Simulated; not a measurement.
# Rh4Th2, a composed functional: a self-consistent calculation at fixed positions

Program: an electronic-structure code (development build), plane waves with its own PAW datasets. The cell is a known structure type with other elements put in, at an estimated volume. It was generated, and needn't be a real material.

## Input

Lengths are in Å, energies in eV and positions fractional. Keys for the starting density, mixing and convergence are left out.

```yaml
crystal:
  lattice:
    - [0.0, 3.908237, 3.908237]
    - [3.908237, 0.0, 3.908237]
    - [3.908237, 3.908237, 0.0]
  atoms:
    - { symbol: Rh, position: [0.625, 0.625, 0.625] }
    - { symbol: Rh, position: [0.125, 0.625, 0.625] }
    - { symbol: Rh, position: [0.625, 0.625, 0.125] }
    - { symbol: Rh, position: [0.625, 0.125, 0.625] }
    - { symbol: Th, position: [0.0, 0.0, 0.0] }
    - { symbol: Th, position: [0.25, 0.25, 0.25] }
kpoints:
  mp_grid: { grid: [4, 4, 4], shift: [0.0, 0.0, 0.0] }
magnetization:
  spin_polarized: false
scf:
  occupations: { method: cold, width: 0.0337 }
  lower_state_search: "off"
hamiltonian:
  pseudopotentials: { kind: paw }
  xc: { exchange: r2scan, correlation: pbesol }
basis:
  ecutwfc: 500
```

## Result

- Free energy: -52217.5570 eV per cell, -8702.9262 eV per atom (its zero depends on the PAW datasets)
- Energy extrapolated to zero smearing: -52217.5566 eV per cell
- Valence electrons: 92
- k-points at the start of the run: 8
- Spin: not polarised

Electrons near each atom are the smooth valence density's integral over a sphere (radii in Å: Rh 1.40, Th 1.40). The spheres may overlap, only waves up to 11 Å⁻¹ are summed, and the values aren't ionic charges.

| Atom | Electrons |
|---|---|
| Rh 1 | 16.30 |
| Rh 2 | 16.30 |
| Rh 3 | 16.30 |
| Rh 4 | 16.30 |
| Th 5 | 8.58 |
| Th 6 | 8.58 |

Long-wave Fourier components of the smooth valence density, as the integral over the cell of the density times exp(-iG·r), in electrons:

| h k l | d, Å | Re | Im |
|---|---|---|---|
| 0 1 0 | 4.513 | -12.5 | 12.5 |
| 1 0 0 | 4.513 | -12.5 | 12.5 |
| 0 0 1 | 4.513 | -12.5 | 12.5 |
| 1 1 1 | 4.513 | -12.5 | -12.5 |
| 1 -1 0 | 2.764 | 6.16 | 0.00 |
| 0 1 -1 | 2.764 | 6.16 | 0.00 |
| 1 0 -1 | 2.764 | 6.16 | 0.00 |
| 1 2 1 | 2.764 | 6.16 | 0.00 |
| 2 1 1 | 2.764 | 6.16 | 0.00 |
| 1 1 2 | 2.764 | 6.16 | 0.00 |
| 0 2 1 | 2.357 | 13.9 | 13.9 |
| 1 -1 1 | 2.357 | 13.9 | -13.9 |
| 1 -1 -1 | 2.357 | 13.9 | 13.9 |
| 2 0 1 | 2.357 | 13.9 | 13.9 |

This state isn't known to be the ground state.
